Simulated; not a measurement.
# IAg2S2, PBE: a self-consistent calculation at fixed positions

Program: an electronic-structure code (development build), plane waves with its own PAW datasets. The cell is a crystal's, with a point defect. It was generated, and needn't be a real material.

## Input

Lengths are in Å, energies in eV and positions fractional. Keys for the starting density, mixing and convergence are left out.

```yaml
crystal:
  lattice:
    - [4.67854, 0.015515, -0.027612]
    - [0.015383, 4.6549, 0.026568]
    - [-0.042445, 0.04119, 7.223982]
  atoms:
    - { symbol: I, position: [0.786941, 0.259663, 0.888391] }
    - { symbol: Ag, position: [0.279432, 0.251424, 0.438837] }
    - { symbol: Ag, position: [0.707264, 0.736392, 0.553794] }
    - { symbol: S, position: [0.221477, 0.276389, 0.878572] }
    - { symbol: S, position: [0.73672, 0.769393, 0.133017] }
kpoints:
  mp_grid: { grid: [4, 4, 3], shift: [0.0, 0.5, 0.0] }
magnetization:
  spin_polarized: false
scf:
  occupations: { method: fermi_dirac }
  lower_state_search: "off"
hamiltonian:
  pseudopotentials: { kind: paw }
  xc: pbe
basis:
  ecutwfc: 420
```

## Result

- Free energy: -24492.1838 eV per cell, -4898.4368 eV per atom (its zero depends on the PAW datasets)
- Energy extrapolated to zero smearing: -24492.1273 eV per cell
- Valence electrons: 67
- k-points at the start of the run: 24
- Spin: not polarised

Electrons near each atom are the smooth valence density's integral over a sphere (radii in Å: I 1.40, Ag 1.40, S 1.32). The spheres may overlap, only waves up to 11 Å⁻¹ are summed, and the values aren't ionic charges.

| Atom | Electrons |
|---|---|
| I 1 | 15.30 |
| Ag 2 | 17.72 |
| Ag 3 | 17.78 |
| S 4 | 5.66 |
| S 5 | 4.96 |

Long-wave Fourier components of the smooth valence density, as its integral over the cell times exp(-iG·r), in electrons:

| h k l | d, Å | Re | Im |
|---|---|---|---|
| 0 0 1 | 7.223 | -13.9 | 8.69 |
| 1 0 0 | 4.678 | -3.72 | 12.5 |
| 0 1 0 | 4.655 | -2.46 | -13.0 |
| 1 0 -1 | 3.948 | 21.1 | 6.56 |
| 0 1 1 | 3.933 | 3.37 | -11.1 |
| 1 0 1 | 3.906 | -3.80 | 10.9 |
| 0 1 -1 | 3.892 | -2.07 | -7.82 |
| 0 0 2 | 3.612 | 22.9 | 12.2 |
| 1 1 0 | 3.311 | -21.5 | -5.14 |
| 1 -1 0 | 3.289 | 21.5 | 3.56 |
| 1 -1 -1 | 3.012 | -24.5 | 9.26 |
| 1 1 -1 | 3.010 | 22.1 | -7.29 |
| 1 1 1 | 3.009 | 30.8 | 6.61 |
| 1 -1 1 | 2.975 | -30.2 | -4.78 |

This state isn't known to be the ground state.
